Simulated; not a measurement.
# As4K4Pd2, r2SCAN: a self-consistent calculation at fixed positions

Program: an electronic-structure code (development build), plane waves with its own PAW datasets. The cell is a known structure type with other elements put in, then strained and with its atoms displaced. It was generated, and needn't be a real material.

## Input

Lengths are in Å, energies in eV and positions fractional. Keys for the starting density, mixing and convergence are left out.

```yaml
crystal:
  lattice:
    - [6.468353, 0.010698, 0.005756]
    - [3.222478, -7.096885, -0.051134]
    - [-0.005344, -0.045858, -6.093092]
  atoms:
    - { symbol: As, position: [0.277427, 0.766733, 0.747326] }
    - { symbol: As, position: [0.69639, 0.220772, 0.211106] }
    - { symbol: As, position: [0.038332, 0.238392, 0.248378] }
    - { symbol: As, position: [0.945263, 0.782109, 0.73502] }
    - { symbol: K, position: [0.432775, 0.139208, 0.713999] }
    - { symbol: K, position: [0.560776, 0.861149, 0.236118] }
    - { symbol: Pd, position: [0.003038, 0.011492, 0.003753] }
    - { symbol: Pd, position: [0.966194, 0.010393, 0.500196] }
    - { symbol: K, position: [0.71765, 0.560568, 0.750867] }
    - { symbol: K, position: [0.276512, 0.445847, 0.227061] }
kpoints:
  mp_grid: { grid: [3, 3, 3], shift: [0.5, 0.5, 0.0] }
magnetization:
  spin_polarized: false
scf:
  occupations: { method: fermi_dirac }
  lower_state_search: "off"
hamiltonian:
  pseudopotentials: { kind: paw }
  xc: r2scan
basis:
  ecutwfc: 500
```

## Result

- Free energy: -39601.8842 eV per cell, -3960.1884 eV per atom (its zero depends on the PAW datasets)
- Energy extrapolated to zero smearing: -39601.8806 eV per cell
- Valence electrons: 132
- k-points at the start of the run: 14
- Spin: not polarised

Electrons near each atom are the smooth valence density's integral over a sphere (radii in Å: As 1.40, K 1.40, Pd 1.40). The spheres may overlap, only waves up to 11 Å⁻¹ are summed, and the values aren't ionic charges.

| Atom | Electrons |
|---|---|
| As 1 | 14.49 |
| As 2 | 14.43 |
| As 3 | 14.37 |
| As 4 | 14.62 |
| K 5 | 7.83 |
| K 6 | 7.83 |
| Pd 7 | 17.49 |
| Pd 8 | 17.48 |
| K 9 | 7.99 |
| K 10 | 8.03 |

Long-wave Fourier components of the smooth valence density, as the integral over the cell of the density times exp(-iG·r), in electrons:

| h k l | d, Å | Re | Im |
|---|---|---|---|
| 0 1 0 | 7.102 | 36.4 | -2.12 |
| 0 0 1 | 6.093 | 2.01 | -0.13 |
| 1 0 0 | 5.894 | 34.2 | 3.53 |
| 1 1 0 | 5.879 | 36.4 | 3.67 |
| 0 1 1 | 4.659 | -45.1 | -3.00 |
| 0 1 -1 | 4.590 | 42.4 | -3.55 |
| 1 0 -1 | 4.253 | -9.25 | -1.89 |
| 1 1 1 | 4.241 | -4.53 | -1.73 |
| 1 1 -1 | 4.221 | 10.9 | -4.61 |
| 1 0 1 | 4.220 | 7.33 | 0.18 |
| 1 -1 0 | 3.826 | 16.0 | 4.75 |
| 1 2 0 | 3.814 | 19.2 | 2.46 |
| 0 2 0 | 3.551 | -9.95 | -2.85 |
| 1 -1 -1 | 3.260 | -37.8 | -2.10 |

This state isn't known to be the ground state.
